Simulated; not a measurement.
# La3Br3Ga, PBEsol: a self-consistent calculation at fixed positions

Program: an electronic-structure code (development build), plane waves with its own PAW datasets. The cell is a slab in vacuum. It was generated, and needn't be a real material.

## Input

Lengths are in Å, energies in eV and positions fractional. Keys for the starting density, mixing and convergence are left out.

```yaml
crystal:
  lattice:
    - [6.006836, 0.0, 0.0]
    - [-0.018855, -8.513192, 0.0]
    - [0.0, 0.0, 19.19892762]
  atoms:
    - { symbol: La, position: [0.008916, 0.129592, 0.55726694] }
    - { symbol: La, position: [0.498559, 0.349528, 0.46231916] }
    - { symbol: La, position: [0.482299, 0.859827, 0.44606709] }
    - { symbol: Br, position: [0.012273, 0.878712, 0.44354239] }
    - { symbol: Br, position: [0.005133, 0.381467, 0.44273306] }
    - { symbol: Br, position: [0.525356, 0.621742, 0.55654996] }
    - { symbol: Ga, position: [0.493578, 0.119982, 0.54611232] }
kpoints:
  mp_grid: { grid: [3, 2, 1], shift: [0.0, 0.5, 0.0] }
magnetization:
  spin_polarized: false
scf:
  occupations: { method: fermi_dirac }
  lower_state_search: "off"
hamiltonian:
  pseudopotentials: { kind: paw }
  xc: pbesol
efield:
  axis: 3
  dipole_correction: true
  amplitude: -0.026
basis:
  ecutwfc: 420
```

## Result

- Free energy: -30441.2008 eV per cell, -4348.7430 eV per atom (its zero depends on the PAW datasets)
- Energy extrapolated to zero smearing: -30441.1138 eV per cell
- Valence electrons: 67
- k-points at the start of the run: 3
- Spin: not polarised

Electrons near each atom are the smooth valence density's integral over a sphere (radii in Å: La 1.40, Br 1.40, Ga 1.40). The spheres may overlap, only waves up to 11 Å⁻¹ are summed, and the values aren't ionic charges.

| Atom | Electrons |
|---|---|
| La 1 | 8.20 |
| La 2 | 8.33 |
| La 3 | 8.22 |
| Br 4 | 6.12 |
| Br 5 | 6.10 |
| Br 6 | 6.08 |
| Ga 7 | 12.26 |

Long-wave Fourier components of the smooth valence density, as its integral over the cell times exp(-iG·r), in electrons:

| h k l | d, Å | Re | Im |
|---|---|---|---|
| 0 0 1 | 19.199 | -62.1 | -0.96 |
| 0 0 2 | 9.600 | 48.9 | 1.39 |
| 0 1 0 | 8.513 | 11.3 | -11.2 |
| 0 1 1 | 7.782 | -6.74 | 13.4 |
| 0 1 -1 | 7.782 | -14.3 | 8.22 |
| 0 0 3 | 6.400 | -31.4 | -1.07 |
| 0 1 2 | 6.369 | 1.65 | -14.3 |
| 0 1 -2 | 6.369 | 15.2 | -4.70 |
| 1 0 0 | 6.007 | -14.5 | -1.65 |
| 1 0 1 | 5.733 | 13.4 | -0.78 |
| 1 0 -1 | 5.733 | 14.5 | 3.86 |
| 0 1 3 | 5.115 | 3.01 | 14.0 |
| 0 1 -3 | 5.115 | -13.9 | 1.12 |
| 1 0 2 | 5.092 | -11.5 | 2.97 |

This state isn't known to be the ground state.
